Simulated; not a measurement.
# Er2Ni2Si6, PBE: a self-consistent calculation at fixed positions

Program: an electronic-structure code (development build), plane waves with its own PAW datasets. The cell is disordered. It was generated, and needn't be a real material.

## Input

Lengths are in Å, energies in eV and positions fractional. Keys for the starting density, mixing and convergence are left out.

```yaml
crystal:
  lattice:
    - [5.440138, 1.193878, 0.051539]
    - [0.866793, 5.371, -0.022753]
    - [-0.468163, -0.064746, 6.55066]
  atoms:
    - { symbol: Er, position: [0.529433, 0.599306, 0.446176] }
    - { symbol: Er, position: [0.951602, 0.862829, 0.641974] }
    - { symbol: Ni, position: [0.533053, 0.80264, 0.867591] }
    - { symbol: Ni, position: [0.755966, 0.380835, 0.065875] }
    - { symbol: Si, position: [0.129592, 0.973351, 0.042409] }
    - { symbol: Si, position: [0.995104, 0.349769, 0.764615] }
    - { symbol: Si, position: [0.422541, 0.204427, 0.662677] }
    - { symbol: Si, position: [0.441257, 0.172513, 0.113058] }
    - { symbol: Si, position: [0.085001, 0.579044, 0.145434] }
    - { symbol: Si, position: [0.166305, 0.134654, 0.378825] }
kpoints:
  mp_grid: { grid: [4, 4, 3], shift: [0.0, 0.0, 0.5] }
magnetization:
  spin_polarized: false
scf:
  occupations: { method: fermi_dirac }
  lower_state_search: "off"
hamiltonian:
  pseudopotentials: { kind: paw }
  xc: pbe
basis:
  ecutwfc: 420
```

## Result

- Free energy: -39666.3021 eV per cell, -3966.6302 eV per atom (its zero depends on the PAW datasets)
- Energy extrapolated to zero smearing: -39665.7361 eV per cell
- Valence electrons: 104
- k-points at the start of the run: 26
- Spin: not polarised

Electrons near each atom are the smooth valence density's integral over a sphere (radii in Å: Er 1.40, Ni 1.38, Si 1.40). The spheres may overlap, only waves up to 11 Å⁻¹ are summed, and the values aren't ionic charges.

| Atom | Electrons |
|---|---|
| Er 1 | 20.03 |
| Er 2 | 20.11 |
| Ni 3 | 17.58 |
| Ni 4 | 17.68 |
| Si 5 | 3.63 |
| Si 6 | 3.40 |
| Si 7 | 3.43 |
| Si 8 | 3.46 |
| Si 9 | 3.33 |
| Si 10 | 3.48 |

Long-wave Fourier components of the smooth valence density, as its integral over the cell times exp(-iG·r), in electrons:

| h k l | d, Å | Re | Im |
|---|---|---|---|
| 0 0 1 | 6.555 | -0.62 | 12.9 |
| 1 0 0 | 5.172 | -12.6 | 21.0 |
| 0 1 0 | 5.061 | -7.14 | 22.0 |
| 1 1 0 | 4.544 | 16.9 | -22.4 |
| 1 0 -1 | 4.178 | -1.23 | 2.89 |
| 0 1 -1 | 4.011 | 19.1 | -35.7 |
| 0 1 1 | 4.001 | -20.4 | 4.35 |
| 1 0 1 | 3.952 | -3.83 | 15.3 |
| 1 1 -1 | 3.830 | -0.39 | -7.24 |
| 1 1 1 | 3.646 | -19.9 | -24.6 |
| 0 0 2 | 3.277 | 16.0 | -4.80 |
| 1 -1 0 | 3.095 | 14.5 | -0.14 |
| 1 0 -2 | 2.843 | -21.3 | 43.3 |
| 1 -1 -1 | 2.834 | -23.4 | -8.52 |

This state isn't known to be the ground state.
